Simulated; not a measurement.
# GdPd3B, PBE: a self-consistent calculation at fixed positions

Program: an electronic-structure code (development build), plane waves with its own PAW datasets. The cell is disordered. It was generated, and needn't be a real material.

## Input

Lengths are in Å, energies in eV and positions fractional. Keys for the starting density, mixing and convergence are left out.

```yaml
crystal:
  lattice:
    - [4.295179, -0.7177, 0.691428]
    - [-0.374538, 4.244662, -0.104519]
    - [0.381616, 0.903945, 4.558948]
  atoms:
    - { symbol: Gd, position: [0.220644, 0.529045, 0.893691] }
    - { symbol: Pd, position: [0.879069, 0.74855, 0.363721] }
    - { symbol: Pd, position: [0.597724, 0.097781, 0.01044] }
    - { symbol: Pd, position: [0.495119, 0.175017, 0.514719] }
    - { symbol: B, position: [0.983149, 0.980602, 0.726748] }
kpoints:
  mp_grid: { grid: [4, 5, 4], shift: [0.5, 0.0, 0.0] }
magnetization:
  spin_polarized: false
scf:
  occupations: { method: fermi_dirac }
  lower_state_search: "off"
hamiltonian:
  pseudopotentials: { kind: paw }
  xc: pbe
basis:
  ecutwfc: 420
```

## Result

- Free energy: -30399.8049 eV per cell, -6079.9610 eV per atom (its zero depends on the PAW datasets)
- Energy extrapolated to zero smearing: -30399.3780 eV per cell
- Valence electrons: 75
- k-points at the start of the run: 40
- Spin: not polarised

Electrons near each atom are the smooth valence density's integral over a sphere (radii in Å: Gd 1.40, Pd 1.40, B 1.15). The spheres may overlap, only waves up to 11 Å⁻¹ are summed, and the values aren't ionic charges.

| Atom | Electrons |
|---|---|
| Gd 1 | 16.06 |
| Pd 2 | 17.39 |
| Pd 3 | 17.69 |
| Pd 4 | 17.70 |
| B 5 | 2.75 |

Long-wave Fourier components of the smooth valence density, as its integral over the cell times exp(-iG·r), in electrons:

| h k l | d, Å | Re | Im |
|---|---|---|---|
| 0 0 1 | 4.451 | 0.86 | -0.07 |
| 1 0 0 | 4.128 | -11.1 | 4.73 |
| 0 1 0 | 4.020 | 6.83 | -3.92 |
| 1 0 1 | 3.502 | 12.0 | -11.8 |
| 1 -1 0 | 3.427 | -12.1 | -10.1 |
| 0 1 1 | 3.385 | 4.26 | -8.31 |
| 1 -1 1 | 2.741 | -24.5 | 15.6 |
| 1 0 -1 | 2.704 | -13.6 | -1.61 |
| 0 1 -1 | 2.698 | -10.9 | 2.44 |
| 1 -1 -1 | 2.691 | -3.31 | 27.9 |
| 1 1 1 | 2.550 | 5.38 | 8.91 |
| 1 1 0 | 2.532 | -14.1 | 34.4 |
| 0 0 2 | 2.226 | 16.9 | 13.2 |
| 1 0 2 | 2.207 | -14.2 | 11.7 |

This state isn't known to be the ground state.
